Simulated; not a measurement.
# Tl4S4, a composed functional: a self-consistent calculation at fixed positions

Program: an electronic-structure code (development build), plane waves with its own PAW datasets. The cell is strained, with displaced atoms. It was generated, and needn't be a real material.

## Input

Lengths are in Å, energies in eV and positions fractional. Keys for the starting density, mixing and convergence are left out.

```yaml
crystal:
  lattice:
    - [-3.816122, 3.751506, 3.32876]
    - [3.781384, -3.748891, 3.285991]
    - [3.84005, 3.772819, -3.325766]
  atoms:
    - { symbol: Tl, position: [0.765769, 0.264958, 0.50465] }
    - { symbol: Tl, position: [0.257883, 0.738625, 0.507718] }
    - { symbol: Tl, position: [0.239915, 0.243825, 0.007498] }
    - { symbol: Tl, position: [0.748314, 0.750949, 0.995798] }
    - { symbol: S, position: [0.687469, 0.204801, 0.865137] }
    - { symbol: S, position: [0.214796, 0.350492, 0.516252] }
    - { symbol: S, position: [0.33116, 0.818962, 0.145899] }
    - { symbol: S, position: [0.805735, 0.669096, 0.478108] }
kpoints:
  mp_grid: { grid: [4, 4, 4], shift: [0.0, 0.5, 0.0] }
magnetization:
  spin_polarized: false
scf:
  occupations: { method: fermi_dirac }
  lower_state_search: "off"
hamiltonian:
  pseudopotentials: { kind: paw }
  xc: { exchange: r2scan, correlation: pbe }
basis:
  ecutwfc: 500
```

## Result

- Free energy: -49452.9634 eV per cell, -6181.6204 eV per atom (its zero depends on the PAW datasets)
- Energy extrapolated to zero smearing: -49452.9621 eV per cell
- Valence electrons: 76
- k-points at the start of the run: 32
- Spin: not polarised

Electrons near each atom are the smooth valence density's integral over a sphere (radii in Å: Tl 1.40, S 1.32). The spheres may overlap, only waves up to 11 Å⁻¹ are summed, and the values aren't ionic charges.

| Atom | Electrons |
|---|---|
| Tl 1 | 11.31 |
| Tl 2 | 11.36 |
| Tl 3 | 11.19 |
| Tl 4 | 11.19 |
| S 5 | 5.28 |
| S 6 | 5.39 |
| S 7 | 5.29 |
| S 8 | 5.31 |

Long-wave Fourier components of the smooth valence density, as its integral over the cell times exp(-iG·r), in electrons:

| h k l | d, Å | Re | Im |
|---|---|---|---|
| 0 0 1 | 5.371 | -3.18 | 0.21 |
| 1 -1 0 | 5.338 | -2.97 | 1.53 |
| 1 0 -1 | 5.021 | 0.83 | 0.27 |
| 1 0 0 | 4.970 | -0.36 | 0.06 |
| 0 1 0 | 4.970 | -2.85 | 0.10 |
| 0 1 -1 | 4.966 | 2.42 | -0.06 |
| 1 -1 -1 | 3.811 | 24.9 | -0.05 |
| 1 -1 1 | 3.762 | 24.3 | -1.51 |
| 1 1 -1 | 3.307 | -17.8 | -1.74 |
| 1 0 -2 | 3.041 | 9.99 | -0.14 |
| 2 -1 -1 | 3.029 | -6.32 | 0.55 |
| 0 1 1 | 3.019 | 9.33 | -0.75 |
| 0 1 -2 | 3.016 | -7.12 | 0.15 |
| 1 0 1 | 3.006 | -6.39 | 0.55 |

This state isn't known to be the ground state.
